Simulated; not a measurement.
# B2Fe2Ho, a composed functional: a self-consistent calculation at fixed positions

Program: an electronic-structure code (development build), plane waves with its own PAW datasets. The cell is strained, with displaced atoms. It was generated, and needn't be a real material.

## Input

Lengths are in Å, energies in eV and positions fractional. Keys for the starting density, mixing and convergence are left out.

```yaml
crystal:
  lattice:
    - [0.009831, 3.554724, 0.008389]
    - [3.636221, 0.009831, 0.012914]
    - [1.805771, 1.771068, -4.820097]
  atoms:
    - { symbol: B, position: [0.386655, 0.348853, 0.260517] }
    - { symbol: B, position: [0.615045, 0.580063, 0.779607] }
    - { symbol: Fe, position: [0.762803, 0.250794, 0.505853] }
    - { symbol: Fe, position: [0.269711, 0.785595, 0.489762] }
    - { symbol: Ho, position: [0.007107, 0.019475, 0.983659] }
kpoints:
  mp_grid: { grid: [5, 5, 4], shift: [0.0, 0.5, 0.5] }
magnetization:
  spin_polarized: false
scf:
  occupations: { method: fermi_dirac, width: 0.048 }
  lower_state_search: standard
hamiltonian:
  pseudopotentials: { kind: paw }
  xc: { exchange: r2scan, correlation: pbe }
basis:
  ecutwfc: 500
```

## Result

- Free energy: -20609.5777 eV per cell, -4121.9155 eV per atom (its zero depends on the PAW datasets)
- Energy extrapolated to zero smearing: -20609.5035 eV per cell
- Valence electrons: 59
- k-points at the start of the run: 50
- Spin: not polarised

Electrons near each atom are the smooth valence density's integral over a sphere (radii in Å: B 1.15, Fe 1.40, Ho 1.40). The spheres may overlap, only waves up to 11 Å⁻¹ are summed, and the values aren't ionic charges.

| Atom | Electrons |
|---|---|
| B 1 | 2.88 |
| B 2 | 2.75 |
| Fe 3 | 16.14 |
| Fe 4 | 16.14 |
| Ho 5 | 18.96 |

Long-wave Fourier components of the smooth valence density, as its integral over the cell times exp(-iG·r), in electrons:

| h k l | d, Å | Re | Im |
|---|---|---|---|
| 0 0 1 | 4.831 | -10.4 | 1.36 |
| 0 1 0 | 3.411 | 14.8 | -2.68 |
| 0 1 1 | 3.395 | 10.9 | -0.39 |
| 1 0 0 | 3.341 | 11.5 | -0.57 |
| 1 0 1 | 3.331 | 11.5 | 1.21 |
| 1 1 1 | 2.549 | -6.19 | 3.60 |
| 1 -1 0 | 2.535 | -6.65 | 0.17 |
| 0 1 -1 | 2.419 | 9.01 | -1.71 |
| 0 0 2 | 2.415 | 28.9 | 3.35 |
| 0 1 2 | 2.402 | 12.6 | 0.90 |
| 1 0 -1 | 2.392 | 13.6 | -1.68 |
| 1 0 2 | 2.381 | 13.8 | 1.38 |
| 1 1 0 | 2.262 | 28.8 | -5.72 |
| 1 1 2 | 2.247 | 28.8 | -3.13 |

This state isn't known to be the ground state.
